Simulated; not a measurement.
# NaVO3, r2SCAN +U: a self-consistent calculation at fixed positions

Program: an electronic-structure code (development build), plane waves with its own PAW datasets. The cell is a known structure type with other elements put in, then strained and with its atoms displaced. It was generated, and needn't be a real material.

## Input

Lengths are in Å, energies in eV and positions fractional. Keys for the starting density, mixing and convergence are left out.

```yaml
crystal:
  lattice:
    - [3.758131, 0.040305, 0.016236]
    - [0.040305, 3.758064, 0.045587]
    - [0.016236, 0.045587, 3.754718]
  atoms:
    - { symbol: Na, position: [0.989867, 0.017543, 0.979729] }
    - { symbol: V, position: [0.532287, 0.475419, 0.487067] }
    - { symbol: O, position: [0.48582, 0.446725, 0.977294] }
    - { symbol: O, position: [0.014263, 0.491835, 0.499725] }
    - { symbol: O, position: [0.489429, 0.006856, 0.512709] }
kpoints:
  mp_grid: { grid: [5, 5, 5], shift: [0.5, 0.0, 0.5] }
magnetization:
  spin_polarized: true
scf:
  occupations: { method: fermi_dirac }
hamiltonian:
  pseudopotentials: { kind: paw }
  xc: r2scan
  hubbard:
    projectors: all-electron-ortho-atomic
    sites: [{ species: V, l: d, u_eff: 2.5 }]
basis:
  ecutwfc: 500
```

## Result

- Free energy: -6112.3806 eV per cell, -1222.4761 eV per atom (its zero depends on the PAW datasets)
- Energy extrapolated to zero smearing: -6112.3791 eV per cell
- Valence electrons: 40
- k-points at the start of the run: 63
- Spin: collinear, with every site's spin moment under 0.01 μB

Electrons near each atom are the smooth valence density's integral over a sphere (radii in Å: Na 1.40, V 1.40, O 0.95). The spheres may overlap, only waves up to 11 Å⁻¹ are summed, and the values aren't ionic charges.

| Atom | Electrons |
|---|---|
| Na 1 | 8.31 |
| V 2 | 13.76 |
| O 3 | 5.74 |
| O 4 | 5.74 |
| O 5 | 5.75 |

Eigenvalues of the Hubbard occupation matrices (spin up; spin down):

- V 2 3d: 0.27 0.28 0.29 0.36 0.37; 0.27 0.28 0.29 0.36 0.37

Long-wave Fourier components of the smooth valence density, as the integral over the cell of the density times exp(-iG·r), in electrons:

| h k l | d, Å | Re | Im |
|---|---|---|---|
| 1 0 0 | 3.757 | -6.87 | 1.11 |
| 0 1 0 | 3.757 | -6.71 | -4.39 |
| 0 0 1 | 3.754 | -7.09 | 1.30 |
| 0 1 1 | 2.688 | 9.83 | 0.67 |
| 1 1 0 | 2.685 | 9.19 | 1.11 |
| 1 0 1 | 2.667 | 9.46 | -0.38 |
| 1 0 -1 | 2.645 | 9.14 | -1.29 |
| 1 -1 0 | 2.629 | 8.82 | -2.38 |
| 0 1 -1 | 2.624 | 9.30 | -1.65 |
| 1 1 1 | 2.208 | 9.27 | 1.78 |
| 1 -1 -1 | 2.165 | 9.87 | 1.76 |
| 1 1 -1 | 2.160 | 9.43 | 0.92 |
| 1 -1 1 | 2.142 | 9.46 | 2.66 |
| 2 0 0 | 1.879 | 18.0 | -1.01 |

This state isn't known to be the ground state.
